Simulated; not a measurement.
# Zr2Si2Se2, r2SCAN: a self-consistent calculation at fixed positions

Program: an electronic-structure code (development build), plane waves with its own PAW datasets. The cell is a known structure type with other elements put in, then strained and with its atoms displaced. It was generated, and needn't be a real material.

## Input

Lengths are in Å, energies in eV and positions fractional. Keys for the starting density, mixing and convergence are left out.

```yaml
crystal:
  lattice:
    - [3.612398, 0.002169, 0.012835]
    - [0.002169, 3.651971, -0.027922]
    - [0.029418, -0.063998, 8.200937]
  atoms:
    - { symbol: Zr, position: [0.03047, 0.497253, 0.246062] }
    - { symbol: Zr, position: [0.517021, 0.027459, 0.738786] }
    - { symbol: Si, position: [0.993586, 0.016193, 0.008463] }
    - { symbol: Si, position: [0.50615, 0.501996, 0.019994] }
    - { symbol: Se, position: [0.035944, 0.483102, 0.642184] }
    - { symbol: Se, position: [0.48587, 0.999029, 0.367097] }
kpoints:
  mp_grid: { grid: [5, 5, 3], shift: [0.0, 0.5, 0.0] }
magnetization:
  spin_polarized: false
scf:
  occupations: { method: gaussian, width: 0.1656 }
  lower_state_search: "off"
hamiltonian:
  pseudopotentials: { kind: paw }
  xc: r2scan
basis:
  ecutwfc: 500
```

## Result

- Free energy: -20630.7857 eV per cell, -3438.4643 eV per atom (its zero depends on the PAW datasets)
- Energy extrapolated to zero smearing: -20630.7853 eV per cell
- Valence electrons: 64
- k-points at the start of the run: 38
- Spin: not polarised

Electrons near each atom are the smooth valence density's integral over a sphere (radii in Å: Zr 1.40, Si 1.40, Se 1.40). The spheres may overlap, only waves up to 11 Å⁻¹ are summed, and the values aren't ionic charges.

| Atom | Electrons |
|---|---|
| Zr 1 | 10.28 |
| Zr 2 | 10.10 |
| Si 3 | 3.61 |
| Si 4 | 3.65 |
| Se 5 | 15.31 |
| Se 6 | 15.25 |

Long-wave Fourier components of the smooth valence density, as the integral over the cell of the density times exp(-iG·r), in electrons:

| h k l | d, Å | Re | Im |
|---|---|---|---|
| 0 0 1 | 8.200 | -13.2 | -0.08 |
| 0 0 2 | 4.100 | -15.8 | -2.00 |
| 0 1 0 | 3.652 | -0.10 | -2.78 |
| 1 0 0 | 3.612 | -0.31 | -4.29 |
| 0 1 -1 | 3.355 | -3.27 | 5.06 |
| 0 1 1 | 3.317 | 0.84 | -3.78 |
| 1 0 1 | 3.314 | 0.62 | 6.87 |
| 1 0 -1 | 3.297 | 2.00 | -2.17 |
| 0 1 -2 | 2.748 | 2.63 | -18.9 |
| 0 0 3 | 2.733 | 19.3 | -1.87 |
| 1 0 2 | 2.720 | -2.43 | -18.3 |
| 0 1 2 | 2.706 | 0.04 | 21.0 |
| 1 0 -2 | 2.701 | 0.23 | 20.4 |
| 1 1 0 | 2.570 | -27.5 | 2.35 |

This state isn't known to be the ground state.
